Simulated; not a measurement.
# Bi4Y2I2O8, PBE: a self-consistent calculation at fixed positions

Program: an electronic-structure code (development build), plane waves with its own PAW datasets. The cell is a slab in vacuum. It was generated, and needn't be a real material.

## Input

Lengths are in Å, energies in eV and positions fractional. Keys for the starting density, mixing and convergence are left out.

```yaml
crystal:
  lattice:
    - [9.580171, 0.0, 0.0]
    - [-0.003998, -3.88416, 0.0]
    - [0.0, 0.0, 15.070409]
  atoms:
    - { symbol: Bi, position: [0.714451, 0.515294, 0.060825] }
    - { symbol: Bi, position: [0.748464, 0.488755, 0.321359] }
    - { symbol: Bi, position: [0.246545, 0.482354, 0.052882] }
    - { symbol: Bi, position: [0.272046, 0.504032, 0.316745] }
    - { symbol: "Y", position: [0.992774, 0.966851, 0.185945] }
    - { symbol: "Y", position: [0.017842, 0.964417, 0.448898] }
    - { symbol: I, position: [0.524613, 0.022874, 0.191487] }
    - { symbol: I, position: [0.513269, 0.97239, 0.468118] }
    - { symbol: O, position: [0.853486, 0.979192, 0.053583] }
    - { symbol: O, position: [0.862408, 0.011903, 0.315076] }
    - { symbol: O, position: [0.841327, 0.426613, 0.201641] }
    - { symbol: O, position: [0.864002, 0.537561, 0.439471] }
    - { symbol: O, position: [0.153609, 0.986233, 0.060789] }
    - { symbol: O, position: [0.159741, 0.955235, 0.311654] }
    - { symbol: O, position: [0.145171, 0.502933, 0.19609] }
    - { symbol: O, position: [0.154119, 0.46178, 0.453512] }
kpoints:
  mp_grid: { grid: [2, 5, 1], shift: [0.5, 0.5, 0.0] }
magnetization:
  spin_polarized: false
scf:
  occupations: { method: fermi_dirac }
  lower_state_search: "off"
hamiltonian:
  pseudopotentials: { kind: paw }
  xc: pbe
basis:
  ecutwfc: 420
```

## Result

- Free energy: -76852.8419 eV per cell, -4803.3026 eV per atom (its zero depends on the PAW datasets)
- Energy extrapolated to zero smearing: -76852.7604 eV per cell
- Valence electrons: 164
- k-points at the start of the run: 5
- Spin: not polarised

Electrons near each atom are the smooth valence density's integral over a sphere (radii in Å: Bi 1.40, Y 1.40, I 1.40, O 0.95). The spheres may overlap, only waves up to 11 Å⁻¹ are summed, and the values aren't ionic charges.

| Atom | Electrons |
|---|---|
| Bi 1 | 12.57 |
| Bi 2 | 12.99 |
| Bi 3 | 12.73 |
| Bi 4 | 12.78 |
| Y 5 | 8.86 |
| Y 6 | 8.80 |
| I 7 | 15.09 |
| I 8 | 15.00 |
| O 9 | 5.53 |
| O 10 | 5.70 |
| O 11 | 5.70 |
| O 12 | 5.65 |
| O 13 | 5.66 |
| O 14 | 5.70 |
| O 15 | 5.65 |
| O 16 | 5.58 |

Long-wave Fourier components of the smooth valence density, as the integral over the cell of the density times exp(-iG·r), in electrons:

| h k l | d, Å | Re | Im |
|---|---|---|---|
| 0 0 1 | 15.070 | -2.42 | -98.8 |
| 1 0 0 | 9.580 | 11.0 | 2.23 |
| 1 0 1 | 8.085 | 5.04 | -8.74 |
| 1 0 -1 | 8.085 | -0.72 | 9.40 |
| 0 0 2 | 7.535 | 7.16 | -1.68 |
| 1 0 2 | 5.923 | -0.57 | 1.64 |
| 1 0 -2 | 5.923 | -3.24 | -7.14 |
| 0 0 3 | 5.024 | -2.41 | -28.1 |
| 2 0 0 | 4.790 | -14.4 | -9.19 |
| 2 0 1 | 4.565 | -25.9 | 7.38 |
| 2 0 -1 | 4.565 | -19.8 | -14.9 |
| 1 0 3 | 4.449 | 9.34 | -8.02 |
| 1 0 -3 | 4.449 | 9.21 | 3.33 |
| 2 0 2 | 4.042 | -5.82 | -11.9 |

This state isn't known to be the ground state.
